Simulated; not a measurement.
# TiSe, HSE06: a self-consistent calculation at fixed positions

Program: an electronic-structure code (development build), plane waves with its own PAW datasets. The cell is a known structure type with other elements put in, at an estimated volume. It was generated, and needn't be a real material.

## Input

Lengths are in Å, energies in eV and positions fractional. Keys for the starting density, mixing and convergence are left out.

```yaml
crystal:
  lattice:
    - [0.0, 2.756156, 2.756156]
    - [2.756156, 0.0, 2.756156]
    - [2.756156, 2.756156, 0.0]
  atoms:
    - { symbol: Ti, position: [0.0, 0.0, 0.0], spin: 1.0 }
    - { symbol: Se, position: [0.5, 0.5, 0.5] }
kpoints:
  mp_grid: { grid: [6, 6, 6], shift: [0, 0, 0] }
magnetization:
  spin_polarized: true
scf:
  occupations: { method: fermi_dirac }
hamiltonian:
  pseudopotentials: { kind: paw }
  xc: hse06
basis:
  ecutwfc: 420
```

## Result

- Free energy: -7971.8900 eV per cell, -3985.9450 eV per atom (its zero depends on the PAW datasets)
- Energy extrapolated to zero smearing: -7971.8887 eV per cell
- Valence electrons: 28
- k-points at the start of the run: 16
- Spin: collinear
- Total spin moment of the cell: about 2.0 μB

Electrons near each atom are the smooth valence density's integral over a sphere (radii in Å: Ti 1.40, Se 1.40). The spheres may overlap, only waves up to 11 Å⁻¹ are summed, and the values aren't ionic charges. The spin moments are the program's own, from other spheres that don't overlap.

| Atom | Electrons | Spin moment, μB |
|---|---|---|
| Ti 1 | 10.63 | 1.63 |
| Se 2 | 15.23 | 0.01 |

Long-wave Fourier components of the smooth valence density, as the integral over the cell of the density times exp(-iG·r), in electrons:

| h k l | d, Å | Re | Im |
|---|---|---|---|
| 0 0 1 | 3.183 | -3.68 | 0.00 |
| 0 1 0 | 3.183 | -3.72 | 0.00 |
| 1 0 0 | 3.183 | -3.72 | 0.00 |
| 1 1 1 | 3.183 | -3.72 | 0.00 |
| 0 1 1 | 2.756 | 17.1 | 0.00 |
| 1 0 1 | 2.756 | 17.1 | 0.00 |
| 1 1 0 | 2.756 | 17.1 | 0.00 |
| 1 2 1 | 1.949 | 12.2 | 0.00 |
| 2 1 1 | 1.949 | 12.2 | 0.00 |
| 0 1 -1 | 1.949 | 12.4 | 0.00 |
| 1 0 -1 | 1.949 | 12.4 | 0.00 |
| 1 1 2 | 1.949 | 12.4 | 0.00 |
| 1 -1 0 | 1.949 | 12.2 | 0.00 |
| 0 1 2 | 1.662 | -2.55 | 0.00 |

This state isn't known to be the ground state.
